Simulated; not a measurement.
# Ba2Ru2Na2H6, a composed functional: a self-consistent calculation at fixed positions

Program: an electronic-structure code (development build), plane waves with its own PAW datasets. The cell is a known structure type with other elements put in, then strained and with its atoms displaced. It was generated, and needn't be a real material.

## Input

Lengths are in Å, energies in eV and positions fractional. Keys for the starting density, mixing and convergence are left out.

```yaml
crystal:
  lattice:
    - [3.196302, 5.32646, 0.02216]
    - [-2.998093, 5.212025, 0.034565]
    - [-0.012432, 0.03282, 5.860645]
  atoms:
    - { symbol: Ba, position: [0.666624, 0.649087, 0.252748] }
    - { symbol: Ba, position: [0.304064, 0.326439, 0.739379] }
    - { symbol: Ru, position: [0.364308, 0.328361, 0.255976] }
    - { symbol: Ru, position: [0.666299, 0.661398, 0.753363] }
    - { symbol: Na, position: [0.989673, 0.009599, 0.99956] }
    - { symbol: Na, position: [0.976498, 0.03623, 0.498158] }
    - { symbol: H, position: [0.144428, 0.182632, 0.229925] }
    - { symbol: H, position: [0.852271, 0.311011, 0.750311] }
    - { symbol: H, position: [0.661614, 0.163292, 0.239177] }
    - { symbol: H, position: [0.861051, 0.851816, 0.735052] }
    - { symbol: H, position: [0.174462, 0.677815, 0.248457] }
    - { symbol: H, position: [0.362271, 0.830835, 0.766784] }
kpoints:
  mp_grid: { grid: [4, 4, 3], shift: [0.0, 0.5, 0.0] }
magnetization:
  spin_polarized: false
scf:
  occupations: { method: methfessel_paxton, width: 0.0223 }
  lower_state_search: "off"
hamiltonian:
  pseudopotentials: { kind: paw }
  xc: { exchange: { rpbe: 0.55, b88: 0.45 }, correlation: pbesol }
basis:
  ecutwfc: 420
```

## Result

- Free energy: -26826.0520 eV per cell, -2235.5043 eV per atom (its zero depends on the PAW datasets)
- Energy extrapolated to zero smearing: -26826.0520 eV per cell
- Valence electrons: 76
- k-points at the start of the run: 24
- Spin: not polarised

Electrons near each atom are the smooth valence density's integral over a sphere (radii in Å: Ba 1.40, Ru 1.40, Na 1.40, H 0.66). The spheres may overlap, only waves up to 11 Å⁻¹ are summed, and the values aren't ionic charges.

| Atom | Electrons |
|---|---|
| Ba 1 | 7.46 |
| Ba 2 | 7.45 |
| Ru 3 | 15.15 |
| Ru 4 | 15.11 |
| Na 5 | 8.35 |
| Na 6 | 8.36 |
| H 7 | 0.63 |
| H 8 | 0.67 |
| H 9 | 0.73 |
| H 10 | 0.63 |
| H 11 | 0.65 |
| H 12 | 0.70 |

Long-wave Fourier components of the smooth valence density, as its integral over the cell times exp(-iG·r), in electrons:

| h k l | d, Å | Re | Im |
|---|---|---|---|
| 0 0 1 | 5.860 | -0.63 | -0.08 |
| 1 0 0 | 5.426 | -4.83 | 2.71 |
| 1 1 0 | 5.266 | -1.56 | -1.11 |
| 0 1 0 | 5.252 | -4.00 | -3.33 |
| 1 0 1 | 3.985 | -11.0 | 2.74 |
| 1 0 -1 | 3.978 | 11.7 | -2.69 |
| 1 1 1 | 3.939 | 14.8 | -3.25 |
| 0 1 1 | 3.929 | -12.6 | 2.08 |
| 1 1 -1 | 3.896 | -14.0 | 2.43 |
| 0 1 -1 | 3.893 | 13.7 | 1.74 |
| 2 1 0 | 3.104 | 38.5 | -0.11 |
| 1 -1 0 | 3.096 | 38.4 | 1.37 |
| 1 2 0 | 3.006 | 37.6 | -1.01 |
| 0 0 2 | 2.930 | -15.9 | 0.70 |

This state isn't known to be the ground state.
